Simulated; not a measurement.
# PrKTe2, a composed functional: a self-consistent calculation at fixed positions

Program: an electronic-structure code (development build), plane waves with its own PAW datasets. The cell matches entry 1533751 of the Crystallography Open Database, at 0.992 times its volume per atom.

## Input

Lengths are in Å, energies in eV and positions fractional. Keys for the starting density, mixing and convergence are left out.

```yaml
crystal:
  lattice:
    - [2.29269856, 1.32369392, 8.11161367]
    - [-2.29269856, 1.32369392, 8.11161367]
    - [0.0, -2.64737787, 8.11161367]
  atoms:
    - { symbol: Pr, position: [0.0, 0.0, 0.0] }
    - { symbol: K, position: [0.5, 0.5, 0.5] }
    - { symbol: Te, position: [0.26121, 0.26121, 0.26121] }
    - { symbol: Te, position: [0.73879, 0.73879, 0.73879] }
kpoints:
  mp_grid: { grid: [5, 5, 5], shift: [0.0, 0.0, 0.0] }
magnetization:
  spin_polarized: false
scf:
  occupations: { method: gaussian, width: 0.1262 }
  lower_state_search: "off"
hamiltonian:
  pseudopotentials: { kind: paw }
  xc:
    exchange: { pbe: { weight: 1.0, kappa: 1.264, mu: 0.2323 } }
    correlation: pbe
basis:
  ecutwfc: 420
```

## Result

- Free energy: -22502.1319 eV per cell, -5625.5330 eV per atom (its zero depends on the PAW datasets)
- Energy extrapolated to zero smearing: -22502.0377 eV per cell
- Valence electrons: 54
- k-points at the start of the run: 19
- Spin: not polarised

Electrons near each atom are the smooth valence density's integral over a sphere (radii in Å: Pr 1.40, K 1.40, Te 1.40). The spheres may overlap, only waves up to 11 Å⁻¹ are summed, and the values aren't ionic charges.

| Atom | Electrons |
|---|---|
| Pr 1 | 10.36 |
| K 2 | 7.85 |
| Te 3 | 14.23 |
| Te 4 | 14.23 |

Long-wave Fourier components of the smooth valence density, as its integral over the cell times exp(-iG·r), in electrons:

| h k l | d, Å | Re | Im |
|---|---|---|---|
| 1 1 1 | 8.112 | 9.43 | 0.00 |
| 2 2 2 | 4.056 | -7.41 | 0.00 |
| 0 1 0 | 3.919 | -0.23 | 0.00 |
| 1 0 0 | 3.919 | -0.23 | 0.00 |
| 0 0 1 | 3.919 | -0.23 | 0.00 |
| 1 1 0 | 3.775 | -8.99 | 0.00 |
| 0 1 1 | 3.775 | -8.99 | 0.00 |
| 1 0 1 | 3.775 | -8.99 | 0.00 |
| 1 2 1 | 3.325 | 31.6 | 0.00 |
| 2 1 1 | 3.325 | 31.6 | 0.00 |
| 1 1 2 | 3.325 | 31.6 | 0.00 |
| 1 2 2 | 3.077 | -6.01 | 0.00 |
| 2 2 1 | 3.077 | -6.01 | 0.00 |
| 2 1 2 | 3.077 | -6.01 | 0.00 |

This state isn't known to be the ground state.
